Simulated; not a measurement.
# Ni4CeZn, PBE: a self-consistent calculation at fixed positions

Program: an electronic-structure code (development build), plane waves with its own PAW datasets. The cell is a known structure type with other elements put in, then strained and with its atoms displaced. It was generated, and needn't be a real material.

## Input

Lengths are in Å, energies in eV and positions fractional. Keys for the starting density, mixing and convergence are left out.

```yaml
crystal:
  lattice:
    - [0.086172, 3.323694, 3.590797]
    - [3.411255, 0.083678, 3.593291]
    - [3.40244, 3.317373, 0.092494]
  atoms:
    - { symbol: Ni, position: [0.626091, 0.622653, 0.615693] }
    - { symbol: Ni, position: [0.129649, 0.627922, 0.624386] }
    - { symbol: Ni, position: [0.623452, 0.620063, 0.1194] }
    - { symbol: Ni, position: [0.640229, 0.125321, 0.620372] }
    - { symbol: Ce, position: [0.250954, 0.254292, 0.232183] }
    - { symbol: Zn, position: [0.997269, 0.009276, 0.999066] }
kpoints:
  mp_grid: { grid: [5, 5, 5], shift: [0.5, 0.0, 0.0] }
magnetization:
  spin_polarized: false
scf:
  occupations: { method: fermi_dirac }
  lower_state_search: "off"
hamiltonian:
  pseudopotentials: { kind: paw }
  xc: pbe
basis:
  ecutwfc: 420
```

## Result

- Free energy: -33255.5219 eV per cell, -5542.5870 eV per atom (its zero depends on the PAW datasets)
- Energy extrapolated to zero smearing: -33255.4627 eV per cell
- Valence electrons: 96
- k-points at the start of the run: 63
- Spin: not polarised

Electrons near each atom are the smooth valence density's integral over a sphere (radii in Å: Ni 1.38, Ce 1.40, Zn 1.40). The spheres may overlap, only waves up to 11 Å⁻¹ are summed, and the values aren't ionic charges.

| Atom | Electrons |
|---|---|
| Ni 1 | 18.00 |
| Ni 2 | 18.06 |
| Ni 3 | 18.06 |
| Ni 4 | 18.05 |
| Ce 5 | 9.64 |
| Zn 6 | 11.41 |

Long-wave Fourier components of the smooth valence density, as its integral over the cell times exp(-iG·r), in electrons:

| h k l | d, Å | Re | Im |
|---|---|---|---|
| 1 1 1 | 4.016 | -13.6 | -13.9 |
| 0 1 0 | 3.883 | -12.4 | 13.9 |
| 1 0 0 | 3.882 | -11.2 | 15.6 |
| 0 0 1 | 3.877 | -11.7 | 14.2 |
| 1 1 0 | 3.544 | 6.11 | -0.26 |
| 0 1 1 | 3.362 | 2.99 | -0.93 |
| 1 0 1 | 3.277 | 3.11 | -0.32 |
| 1 2 1 | 2.473 | 10.4 | -0.12 |
| 2 1 1 | 2.438 | 10.1 | -0.70 |
| 1 0 -1 | 2.407 | 9.98 | -1.82 |
| 0 1 -1 | 2.376 | 9.89 | -1.20 |
| 1 1 2 | 2.374 | 10.0 | -3.45 |
| 1 -1 0 | 2.321 | 9.64 | 1.31 |
| 2 2 1 | 2.148 | 20.0 | -20.3 |

This state isn't known to be the ground state.
